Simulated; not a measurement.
# B2Os2NiCl, r2SCAN: a self-consistent calculation at fixed positions

Program: an electronic-structure code (development build), plane waves with its own PAW datasets. The cell is a crystal's, with a point defect. It was generated, and needn't be a real material.

## Input

Lengths are in Å, energies in eV and positions fractional. Keys for the starting density, mixing and convergence are left out.

```yaml
crystal:
  lattice:
    - [5.580304, -0.041795, 0.028429]
    - [-2.826348, 4.903743, -0.048428]
    - [0.015968, -0.02219, 3.111213]
  atoms:
    - { symbol: B, position: [0.327286, 0.656529, 0.996245] }
    - { symbol: B, position: [0.671222, 0.308703, 0.97371] }
    - { symbol: Os, position: [0.561095, 0.061849, 0.510868] }
    - { symbol: Ni, position: [0.543915, 0.513974, 0.51151] }
    - { symbol: Os, position: [0.018812, 0.505569, 0.486948] }
    - { symbol: Cl, position: [0.99628, 0.967832, 0.048044] }
kpoints:
  mp_grid: { grid: [4, 4, 6], shift: [0.5, 0.0, 0.5] }
magnetization:
  spin_polarized: false
scf:
  occupations: { method: fermi_dirac }
  lower_state_search: "off"
hamiltonian:
  pseudopotentials: { kind: paw }
  xc: r2scan
basis:
  ecutwfc: 500
```

## Result

- Free energy: -30032.3165 eV per cell, -5005.3861 eV per atom (its zero depends on the PAW datasets)
- Energy extrapolated to zero smearing: -30032.2316 eV per cell
- Valence electrons: 63
- k-points at the start of the run: 48
- Spin: not polarised

Electrons near each atom are the smooth valence density's integral over a sphere (radii in Å: B 1.15, Os 1.40, Ni 1.38, Cl 1.28). The spheres may overlap, only waves up to 11 Å⁻¹ are summed, and the values aren't ionic charges.

| Atom | Electrons |
|---|---|
| B 1 | 2.79 |
| B 2 | 3.47 |
| Os 3 | 15.13 |
| Ni 4 | 17.55 |
| Os 5 | 14.93 |
| Cl 6 | 6.11 |

Long-wave Fourier components of the smooth valence density, as its integral over the cell times exp(-iG·r), in electrons:

| h k l | d, Å | Re | Im |
|---|---|---|---|
| 0 1 0 | 4.882 | -13.6 | -2.25 |
| 1 -1 0 | 4.876 | -6.74 | -2.75 |
| 1 0 0 | 4.814 | -11.2 | 7.69 |
| 0 0 1 | 3.111 | -26.1 | 0.13 |
| 1 -2 0 | 2.830 | -7.13 | -4.21 |
| 1 1 0 | 2.793 | 3.46 | 3.65 |
| 2 -1 0 | 2.790 | -6.61 | 3.75 |
| 1 -1 1 | 2.642 | 4.77 | 1.41 |
| 0 1 -1 | 2.640 | 14.5 | 2.74 |
| 1 0 1 | 2.615 | 12.7 | -8.34 |
| 1 0 -1 | 2.611 | 14.0 | -2.41 |
| 0 1 1 | 2.607 | 15.3 | 1.36 |
| 1 -1 -1 | 2.604 | 4.13 | 1.36 |
| 0 2 0 | 2.441 | 25.1 | -6.99 |

This state isn't known to be the ground state.
